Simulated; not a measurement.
# Ni2Bi2As2Hg10, r2SCAN +U: a self-consistent calculation at fixed positions

Program: an electronic-structure code (development build), plane waves with its own PAW datasets. The cell is a known structure type with other elements put in, at an estimated volume. It was generated, and needn't be a real material.

## Input

Lengths are in Å, energies in eV and positions fractional. Keys for the starting density, mixing and convergence are left out.

```yaml
crystal:
  lattice:
    - [8.201587, 0.0, 0.0]
    - [-3.011704, 7.781569, 0.0]
    - [-0.602874, -2.309779, 5.933313]
  atoms:
    - { symbol: Ni, position: [0.3634, 0.7345, 0.8307] }
    - { symbol: Ni, position: [0.6366, 0.2655, 0.1693] }
    - { symbol: Bi, position: [0.23608, 0.96812, 0.40945] }
    - { symbol: Bi, position: [0.76392, 0.03188, 0.59055] }
    - { symbol: As, position: [0.1864, 0.3875, 0.1578] }
    - { symbol: As, position: [0.8136, 0.6125, 0.8422] }
    - { symbol: Hg, position: [0.501, 0.05, 0.77] }
    - { symbol: Hg, position: [0.499, 0.95, 0.23] }
    - { symbol: Hg, position: [0.228, 0.628, 0.416] }
    - { symbol: Hg, position: [0.772, 0.372, 0.584] }
    - { symbol: Hg, position: [0.235, 0.423, 0.864] }
    - { symbol: Hg, position: [0.765, 0.577, 0.136] }
    - { symbol: Hg, position: [0.917, 0.202, 0.084] }
    - { symbol: Hg, position: [0.083, 0.798, 0.916] }
    - { symbol: Hg, position: [0.347, 0.275, 0.268] }
    - { symbol: Hg, position: [0.653, 0.725, 0.732] }
kpoints:
  mp_grid: { grid: [3, 3, 3], shift: [0.5, 0.5, 0.5] }
magnetization:
  spin_polarized: false
scf:
  occupations: { method: fermi_dirac }
  lower_state_search: "off"
hamiltonian:
  pseudopotentials: { kind: paw }
  xc: r2scan
  hubbard:
    projectors: all-electron-ortho-atomic
    sites: [{ species: Ni, l: d, u_eff: 1.31 }]
basis:
  ecutwfc: 500
```

## Result

- Free energy: -184495.8005 eV per cell, -11530.9875 eV per atom (its zero depends on the PAW datasets)
- Energy extrapolated to zero smearing: -184495.6916 eV per cell
- Valence electrons: 296
- k-points at the start of the run: 14
- Spin: not polarised

Electrons near each atom are the smooth valence density's integral over a sphere (radii in Å: Ni 1.38, Bi 1.40, As 1.40, Hg 1.40). The spheres may overlap, only waves up to 11 Å⁻¹ are summed, and the values aren't ionic charges.

| Atom | Electrons |
|---|---|
| Ni 1 | 17.82 |
| Ni 2 | 17.82 |
| Bi 3 | 13.03 |
| Bi 4 | 13.03 |
| As 5 | 16.79 |
| As 6 | 16.79 |
| Hg 7 | 18.86 |
| Hg 8 | 18.86 |
| Hg 9 | 19.08 |
| Hg 10 | 19.08 |
| Hg 11 | 19.02 |
| Hg 12 | 19.02 |
| Hg 13 | 18.98 |
| Hg 14 | 18.98 |
| Hg 15 | 19.08 |
| Hg 16 | 19.08 |

Eigenvalues of the Hubbard occupation matrices (for one spin):

- Ni 1 3d: 0.84 0.86 0.95 0.96 0.96
- Ni 2 3d: 0.84 0.86 0.95 0.96 0.96

Long-wave Fourier components of the smooth valence density, as its integral over the cell times exp(-iG·r), in electrons:

| h k l | d, Å | Re | Im |
|---|---|---|---|
| 1 0 0 | 7.445 | -26.7 | 0.00 |
| 0 1 0 | 7.252 | -16.2 | 0.00 |
| 1 -1 0 | 6.765 | -43.3 | 0.00 |
| 0 0 1 | 5.933 | 33.2 | 0.00 |
| 0 1 -1 | 5.720 | 37.3 | 0.00 |
| 1 0 -1 | 5.265 | 36.3 | 0.00 |
| 1 -1 1 | 4.780 | -0.70 | 0.00 |
| 1 1 0 | 4.374 | -17.2 | 0.00 |
| 1 1 -1 | 4.326 | -21.4 | 0.00 |
| 1 -1 -1 | 4.198 | 25.4 | 0.00 |
| 1 0 1 | 4.195 | -5.84 | 0.00 |
| 2 -1 0 | 4.057 | 59.1 | 0.00 |
| 1 -2 0 | 3.962 | -41.1 | 0.00 |
| 0 1 1 | 3.944 | -65.8 | 0.00 |

This state isn't known to be the ground state.
